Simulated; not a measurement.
# Pt2Sb4, a composed functional: a self-consistent calculation at fixed positions

Program: an electronic-structure code (development build), plane waves with its own PAW datasets. The cell is a known structure type with other elements put in, then strained and with its atoms displaced. It was generated, and needn't be a real material.

## Input

Lengths are in Å, energies in eV and positions fractional. Keys for the starting density, mixing and convergence are left out.

```yaml
crystal:
  lattice:
    - [6.132401, 0.014762, -0.003123]
    - [0.016835, 7.027494, 0.020903]
    - [-0.001695, 0.009949, 3.329597]
  atoms:
    - { symbol: Pt, position: [0.997439, 0.000512, 0.024099] }
    - { symbol: Pt, position: [0.485255, 0.49971, 0.492833] }
    - { symbol: Sb, position: [0.185527, 0.369391, 0.997689] }
    - { symbol: Sb, position: [0.831373, 0.625408, 0.007] }
    - { symbol: Sb, position: [0.656124, 0.135098, 0.496975] }
    - { symbol: Sb, position: [0.307676, 0.869333, 0.511641] }
kpoints:
  mp_grid: { grid: [3, 3, 5], shift: [0.5, 0.5, 0.0] }
magnetization:
  spin_polarized: false
scf:
  occupations: { method: cold, width: 0.0108 }
  lower_state_search: "off"
hamiltonian:
  pseudopotentials: { kind: paw }
  xc: { exchange: { rpw86: 0.39, b88: 0.61 }, correlation: pbe }
basis:
  ecutwfc: 420
```

## Result

- Free energy: -51224.3833 eV per cell, -8537.3972 eV per atom (its zero depends on the PAW datasets)
- Energy extrapolated to zero smearing: -51224.3833 eV per cell
- Valence electrons: 96
- k-points at the start of the run: 23
- Spin: not polarised

Electrons near each atom are the smooth valence density's integral over a sphere (radii in Å: Pt 1.40, Sb 1.40). The spheres may overlap, only waves up to 11 Å⁻¹ are summed, and the values aren't ionic charges.

| Atom | Electrons |
|---|---|
| Pt 1 | 16.98 |
| Pt 2 | 17.03 |
| Sb 3 | 13.16 |
| Sb 4 | 13.08 |
| Sb 5 | 13.09 |
| Sb 6 | 13.13 |

Long-wave Fourier components of the smooth valence density, as its integral over the cell times exp(-iG·r), in electrons:

| h k l | d, Å | Re | Im |
|---|---|---|---|
| 0 1 0 | 7.027 | -0.59 | -0.63 |
| 1 0 0 | 6.132 | -0.28 | -3.14 |
| 1 1 0 | 4.631 | 14.8 | 3.18 |
| 1 -1 0 | 4.609 | 14.4 | -1.81 |
| 0 2 0 | 3.514 | 22.0 | 0.00 |
| 0 0 1 | 3.330 | -0.10 | -2.10 |
| 2 0 0 | 3.066 | 0.93 | 1.21 |
| 1 2 0 | 3.055 | 32.4 | 0.11 |
| 1 -2 0 | 3.042 | -31.1 | -1.48 |
| 0 1 1 | 3.016 | -2.81 | -0.67 |
| 0 1 -1 | 3.002 | -2.34 | 0.61 |
| 1 0 -1 | 2.927 | 35.5 | 3.02 |
| 1 0 1 | 2.925 | 37.7 | 0.22 |
| 2 1 0 | 2.815 | -18.6 | -4.96 |

This state isn't known to be the ground state.
